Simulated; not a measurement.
# Ta2Na2H6, HSE06: a self-consistent calculation at fixed positions

Program: an electronic-structure code (development build), plane waves with its own PAW datasets. The cell is a known structure type with other elements put in, at an estimated volume. It was generated, and needn't be a real material.

## Input

Lengths are in Å, energies in eV and positions fractional. Keys for the starting density, mixing and convergence are left out.

```yaml
crystal:
  lattice:
    - [5.535723, 0.0, 0.0]
    - [0.0, 5.535723, 0.0]
    - [0.0, 0.0, 3.923169]
  atoms:
    - { symbol: Ta, position: [0.0, 0.0, 0.0] }
    - { symbol: Ta, position: [0.5, 0.5, 0.0] }
    - { symbol: Na, position: [0.0, 0.5, 0.5] }
    - { symbol: Na, position: [0.5, 0.0, 0.5] }
    - { symbol: H, position: [0.0, 0.0, 0.5] }
    - { symbol: H, position: [0.5, 0.5, 0.5] }
    - { symbol: H, position: [0.2741, 0.7741, 0.0] }
    - { symbol: H, position: [0.2259, 0.2741, 0.0] }
    - { symbol: H, position: [0.7259, 0.2259, 0.0] }
    - { symbol: H, position: [0.7741, 0.7259, 0.0] }
kpoints:
  mp_grid: { grid: [2, 2, 3], shift: [0, 0, 0] }
magnetization:
  spin_polarized: false
scf:
  occupations: { method: methfessel_paxton, width: 0.0117 }
hamiltonian:
  pseudopotentials: { kind: paw }
  xc: hse06
basis:
  ecutwfc: 420
```

## Result

The hybrid ran on the mesh above. Its free energy and density were then corrected to a 3×3×5 mesh, by adding the change that a PBE run showed between the two meshes.

- Free energy: -22931.1796 eV per cell, -2293.1180 eV per atom (its zero depends on the PAW datasets)
- Valence electrons: 50
- k-points at the start of the run: 6
- Spin: not polarised

Electrons near each atom are the smooth valence density's integral over a sphere (radii in Å: Ta 1.40, Na 1.40, H 0.66). The spheres may overlap, only waves up to 11 Å⁻¹ are summed, and the values aren't ionic charges.

| Atom | Electrons |
|---|---|
| Ta 1 | 10.94 |
| Ta 2 | 10.94 |
| Na 3 | 8.30 |
| Na 4 | 8.30 |
| H 5 | 0.69 |
| H 6 | 0.69 |
| H 7 | 0.69 |
| H 8 | 0.69 |
| H 9 | 0.69 |
| H 10 | 0.69 |

Long-wave Fourier components of the smooth valence density, as its integral over the cell times exp(-iG·r), in electrons:

| h k l | d, Å | Re | Im |
|---|---|---|---|
| 0 0 1 | 3.923 | 3.63 | 0.00 |
| 1 1 0 | 3.914 | 3.55 | 0.00 |
| 1 -1 0 | 3.914 | 3.55 | 0.00 |
| 1 1 1 | 2.771 | 23.1 | 0.00 |
| 1 1 -1 | 2.771 | 23.1 | 0.00 |
| 1 -1 1 | 2.771 | 23.1 | 0.00 |
| 1 -1 -1 | 2.771 | 23.1 | 0.00 |
| 0 2 0 | 2.768 | 23.2 | 0.00 |
| 2 0 0 | 2.768 | 23.2 | 0.00 |
| 1 2 0 | 2.476 | 0.69 | 0.00 |
| 1 -2 0 | 2.476 | -0.69 | 0.00 |
| 2 1 0 | 2.476 | -0.69 | 0.00 |
| 2 -1 0 | 2.476 | 0.69 | 0.00 |
| 0 2 1 | 2.262 | -6.02 | 0.00 |

This state isn't known to be the ground state.
